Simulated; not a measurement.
# HoB2Rh3, PBE: a self-consistent calculation at fixed positions

Program: an electronic-structure code (development build), plane waves with its own PAW datasets. The cell is a known structure type with other elements put in, at an estimated volume. It was generated, and needn't be a real material.

## Input

Lengths are in Å, energies in eV and positions fractional. Keys for the starting density, mixing and convergence are left out.

```yaml
crystal:
  lattice:
    - [2.736211, 4.739252, 0.0]
    - [-2.736211, 4.739252, 0.0]
    - [0.0, 0.0, 3.020545]
  atoms:
    - { symbol: Ho, position: [0.0, 0.0, 0.0] }
    - { symbol: B, position: [0.3333, 0.3334, 0.0] }
    - { symbol: B, position: [0.6666, 0.6667, 0.0] }
    - { symbol: Rh, position: [0.5, 0.5, 0.5] }
    - { symbol: Rh, position: [0.5, 0.0, 0.5] }
    - { symbol: Rh, position: [0.0, 0.5, 0.5] }
kpoints:
  mp_grid: { grid: [4, 4, 6], shift: [0.0, 0.0, 0.0] }
magnetization:
  spin_polarized: false
scf:
  occupations: { method: fermi_dirac }
  lower_state_search: "off"
hamiltonian:
  pseudopotentials: { kind: paw }
  xc: pbe
basis:
  ecutwfc: 420
```

## Result

- Free energy: -30841.4939 eV per cell, -5140.2490 eV per atom (its zero depends on the PAW datasets)
- Energy extrapolated to zero smearing: -30841.1200 eV per cell
- Valence electrons: 78
- k-points at the start of the run: 28
- Spin: not polarised

Electrons near each atom are the smooth valence density's integral over a sphere (radii in Å: Ho 1.40, B 1.15, Rh 1.40). The spheres may overlap, only waves up to 11 Å⁻¹ are summed, and the values aren't ionic charges.

| Atom | Electrons |
|---|---|
| Ho 1 | 19.04 |
| B 2 | 3.06 |
| B 3 | 3.06 |
| Rh 4 | 16.66 |
| Rh 5 | 16.66 |
| Rh 6 | 16.66 |

Long-wave Fourier components of the smooth valence density, as its integral over the cell times exp(-iG·r), in electrons:

| h k l | d, Å | Re | Im |
|---|---|---|---|
| 0 1 0 | 4.739 | 1.02 | 0.00 |
| 1 0 0 | 4.739 | 1.02 | 0.00 |
| 1 1 0 | 4.739 | 1.02 | 0.00 |
| 0 0 1 | 3.021 | -15.9 | 0.00 |
| 1 -1 0 | 2.736 | 4.98 | 0.00 |
| 1 2 0 | 2.736 | 4.98 | 0.00 |
| 2 1 0 | 2.736 | 4.98 | 0.00 |
| 0 1 1 | 2.547 | 20.1 | 0.00 |
| 0 1 -1 | 2.547 | 20.1 | 0.00 |
| 1 0 1 | 2.547 | 20.1 | 0.00 |
| 1 0 -1 | 2.547 | 20.1 | 0.00 |
| 1 1 1 | 2.547 | 20.1 | 0.00 |
| 1 1 -1 | 2.547 | 20.1 | 0.00 |
| 0 2 0 | 2.370 | 35.5 | 0.00 |

This state isn't known to be the ground state.
